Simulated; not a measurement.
# Fe2, PBE: a self-consistent calculation at fixed positions

Program: an electronic-structure code (development build), plane waves with its own PAW datasets. The cell is a known structure type with other elements put in, at an estimated volume. It was generated, and needn't be a real material.

## Input

Lengths are in Å, energies in eV and positions fractional. Keys for the starting density, mixing and convergence are left out.

```yaml
crystal:
  lattice:
    - [3.87942815, 1.8334189, 1.58569629]
    - [1.97424193, 3.64577456, 1.60000376]
    - [2.00391962, 1.74846712, 3.37190131]
  atoms:
    - { symbol: Fe, position: [0.981295586, 0.000275595, 0.029204417], spin: 3.88, spin_axis: [0.0, 0.0, 1.0] }
    - { symbol: Fe, position: [0.556380698, 0.445984549, 0.48665764], spin: 3.88, spin_axis: [0.86603, 0.0, -0.5] }
kpoints:
  mp_grid: { grid: [8, 8, 8], shift: [0.0, 0.0, 0.0] }
magnetization:
  noncollinear: true
  spin_orbit: false
scf:
  occupations: { method: fermi_dirac }
hamiltonian:
  pseudopotentials: { kind: paw }
  xc: pbe
basis:
  ecutwfc: 420
```

## Result

The moments were held by a constraint that the input above leaves out: spin_locking {"lock_directions": true}.

- Free energy: -8960.4478 eV per cell, -4480.2239 eV per atom (its zero depends on the PAW datasets)
- Energy extrapolated to zero smearing: -8960.3982 eV per cell
- Valence electrons: 32
- k-points at the start of the run: 260
- Spin: spinor wavefunctions
- Total spin moment of the cell: about (1.8, 0.0, 1.0) μB

Electrons near each atom are the smooth valence density's integral over a sphere (radii in Å: Fe 1.40). The spheres may overlap, only waves up to 11 Å⁻¹ are summed, and the values aren't ionic charges. The spin moments are the program's own, under a smooth weight round each atom that overlaps its neighbours', so an atom can show some of a neighbour's spin and they needn't add up to the total.

| Atom | Electrons | Spin moment (x, y, z), μB |
|---|---|---|
| Fe 1 | 15.85 | 0.01, 0.00, 2.01 |
| Fe 2 | 15.85 | 1.74, 0.00, -1.00 |

Long-wave Fourier components of the smooth valence density, as its integral over the cell times exp(-iG·r), in electrons:

| h k l | d, Å | Re | Im |
|---|---|---|---|
| 1 1 1 | 4.150 | 0.00 | -1.81 |
| 1 0 0 | 2.256 | 0.52 | 4.33 |
| 0 1 0 | 2.233 | 0.53 | -3.11 |
| 1 1 0 | 2.164 | 17.9 | 0.90 |
| 0 0 1 | 2.154 | -0.12 | -2.40 |
| 1 0 1 | 2.130 | 17.4 | -2.95 |
| 2 2 2 | 2.075 | 17.2 | 0.02 |
| 0 1 1 | 2.057 | 16.2 | 1.94 |
| 2 1 1 | 1.916 | 15.7 | -1.85 |
| 1 2 1 | 1.836 | 14.6 | 2.50 |
| 2 2 1 | 1.747 | 0.00 | -0.07 |
| 1 1 2 | 1.731 | 14.0 | -0.69 |
| 2 1 2 | 1.674 | 0.07 | 0.43 |
| 1 2 2 | 1.596 | 0.56 | -4.65 |
